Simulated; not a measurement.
# PdPtF6, PBE: a self-consistent calculation at fixed positions

Program: an electronic-structure code (development build), plane waves with its own PAW datasets. The cell matches entry 1538920 of the Crystallography Open Database, at 1.039 times its volume per atom.

## Input

Lengths are in Å, energies in eV and positions fractional. Keys for the starting density, mixing and convergence are left out.

```yaml
crystal:
  lattice:
    - [5.102805, 0.0, 0.0]
    - [-2.551403, 4.419163, 0.0]
    - [0.0, -2.946105, 4.833383]
  atoms:
    - { symbol: Pd, position: [0.0, 0.0, 0.0] }
    - { symbol: Pt, position: [0.5, 0.0, 0.5] }
    - { symbol: F, position: [0.2743, 0.1651, 0.7361] }
    - { symbol: F, position: [0.571, 0.8453, 0.7361] }
    - { symbol: F, position: [0.8908, 0.4618, 0.7361] }
    - { symbol: F, position: [0.7257, 0.8349, 0.2639] }
    - { symbol: F, position: [0.429, 0.1547, 0.2639] }
    - { symbol: F, position: [0.1092, 0.5382, 0.2639] }
kpoints:
  mp_grid: { grid: [4, 5, 4], shift: [0.0, 0.0, 0.5] }
magnetization:
  spin_polarized: false
scf:
  occupations: { method: fermi_dirac }
  lower_state_search: "off"
hamiltonian:
  pseudopotentials: { kind: paw }
  xc: pbe
basis:
  ecutwfc: 420
```

## Result

- Free energy: -24339.2636 eV per cell, -3042.4080 eV per atom (its zero depends on the PAW datasets)
- Energy extrapolated to zero smearing: -24339.1288 eV per cell
- Valence electrons: 78
- k-points at the start of the run: 40
- Spin: not polarised

Electrons near each atom are the smooth valence density's integral over a sphere (radii in Å: Pd 1.40, Pt 1.40, F 0.96). The spheres may overlap, only waves up to 11 Å⁻¹ are summed, and the values aren't ionic charges.

| Atom | Electrons |
|---|---|
| Pd 1 | 16.85 |
| Pt 2 | 17.54 |
| F 3 | 6.69 |
| F 4 | 6.69 |
| F 5 | 6.69 |
| F 6 | 6.69 |
| F 7 | 6.69 |
| F 8 | 6.69 |

Long-wave Fourier components of the smooth valence density, as its integral over the cell times exp(-iG·r), in electrons:

| h k l | d, Å | Re | Im |
|---|---|---|---|
| 0 0 1 | 4.833 | -2.77 | 0.00 |
| 0 1 -1 | 4.227 | -2.78 | 0.00 |
| 1 0 0 | 4.227 | -2.78 | 0.00 |
| 1 -1 0 | 4.227 | -2.78 | 0.00 |
| 1 0 -1 | 3.773 | 26.9 | 0.00 |
| 1 -1 1 | 3.773 | 26.9 | 0.00 |
| 0 1 0 | 3.773 | 26.9 | 0.00 |
| 0 1 -2 | 2.803 | 20.3 | 0.00 |
| 1 0 1 | 2.803 | 20.3 | 0.00 |
| 1 -1 -1 | 2.803 | 20.3 | 0.00 |
| 1 1 -1 | 2.551 | 4.78 | 0.00 |
| 2 -1 0 | 2.551 | 4.78 | 0.00 |
| 1 -2 1 | 2.551 | 4.78 | 0.00 |
| 1 0 -2 | 2.425 | 3.56 | 0.00 |

This state isn't known to be the ground state.
